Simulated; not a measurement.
# Cr2AlO4, LDA: a self-consistent calculation at fixed positions

Program: an electronic-structure code (development build), plane waves with its own PAW datasets. The cell is a known structure type with other elements put in, then strained and with its atoms displaced. It was generated, and needn't be a real material.

## Input

Lengths are in Å, energies in eV and positions fractional. Keys for the starting density, mixing and convergence are left out.

```yaml
crystal:
  lattice:
    - [0.035017, 3.351681, -0.03039]
    - [3.352245, 0.035017, -0.03187]
    - [1.746213, 1.743488, -5.496134]
  atoms:
    - { symbol: Cr, position: [0.375883, 0.401371, 0.25865] }
    - { symbol: Cr, position: [0.683458, 0.614669, 0.727152] }
    - { symbol: Al, position: [0.995509, 0.999696, 0.991174] }
    - { symbol: O, position: [0.527304, 0.034356, 0.97801] }
    - { symbol: O, position: [0.004049, 0.456863, 0.012937] }
    - { symbol: O, position: [0.166503, 0.159026, 0.694044] }
    - { symbol: O, position: [0.834469, 0.834427, 0.315489] }
kpoints:
  mp_grid: { grid: [6, 6, 4], shift: [0.0, 0.0, 0.0] }
magnetization:
  spin_polarized: true
  magnetic_field: -7.01
scf:
  occupations: { method: fermi_dirac }
hamiltonian:
  pseudopotentials: { kind: paw }
  xc: lda
basis:
  ecutwfc: 420
```

## Result

- Free energy: -9377.7749 eV per cell, -1339.6821 eV per atom (its zero depends on the PAW datasets)
- Energy extrapolated to zero smearing: -9377.7099 eV per cell
- Valence electrons: 55
- k-points at the start of the run: 76
- Spin: collinear
- Total spin moment of the cell: about -7.0 μB

Electrons near each atom are the smooth valence density's integral over a sphere (radii in Å: Cr 1.40, Al 1.40, O 0.95). The spheres may overlap, only waves up to 11 Å⁻¹ are summed, and the values aren't ionic charges. The spin moments are the program's own, from other spheres that don't overlap.

| Atom | Electrons | Spin moment, μB |
|---|---|---|
| Cr 1 | 13.18 | -3.00 |
| Cr 2 | 13.26 | -2.85 |
| Al 3 | 8.09 | 0.00 |
| O 4 | 6.01 | 0.02 |
| O 5 | 6.00 | 0.03 |
| O 6 | 5.77 | 0.01 |
| O 7 | 5.69 | 0.02 |

Long-wave Fourier components of the smooth valence density, as its integral over the cell times exp(-iG·r), in electrons:

| h k l | d, Å | Re | Im |
|---|---|---|---|
| 0 0 1 | 5.464 | 6.31 | 0.44 |
| 0 1 1 | 3.221 | -4.12 | -1.19 |
| 1 0 1 | 3.220 | -8.24 | 1.68 |
| 1 0 0 | 3.188 | -5.35 | 2.73 |
| 0 1 0 | 3.187 | -9.52 | -1.41 |
| 0 0 2 | 2.732 | -14.5 | -0.66 |
| 0 1 2 | 2.490 | 7.29 | 0.71 |
| 1 0 2 | 2.488 | 4.39 | -1.74 |
| 1 0 -1 | 2.444 | 6.56 | -2.06 |
| 0 1 -1 | 2.443 | 3.81 | -4.15 |
| 1 1 1 | 2.394 | 15.7 | -2.80 |
| 1 -1 0 | 2.345 | 15.0 | -1.25 |
| 1 1 2 | 2.215 | -10.7 | 0.47 |
| 1 1 0 | 2.172 | -10.5 | 0.59 |

This state isn't known to be the ground state.
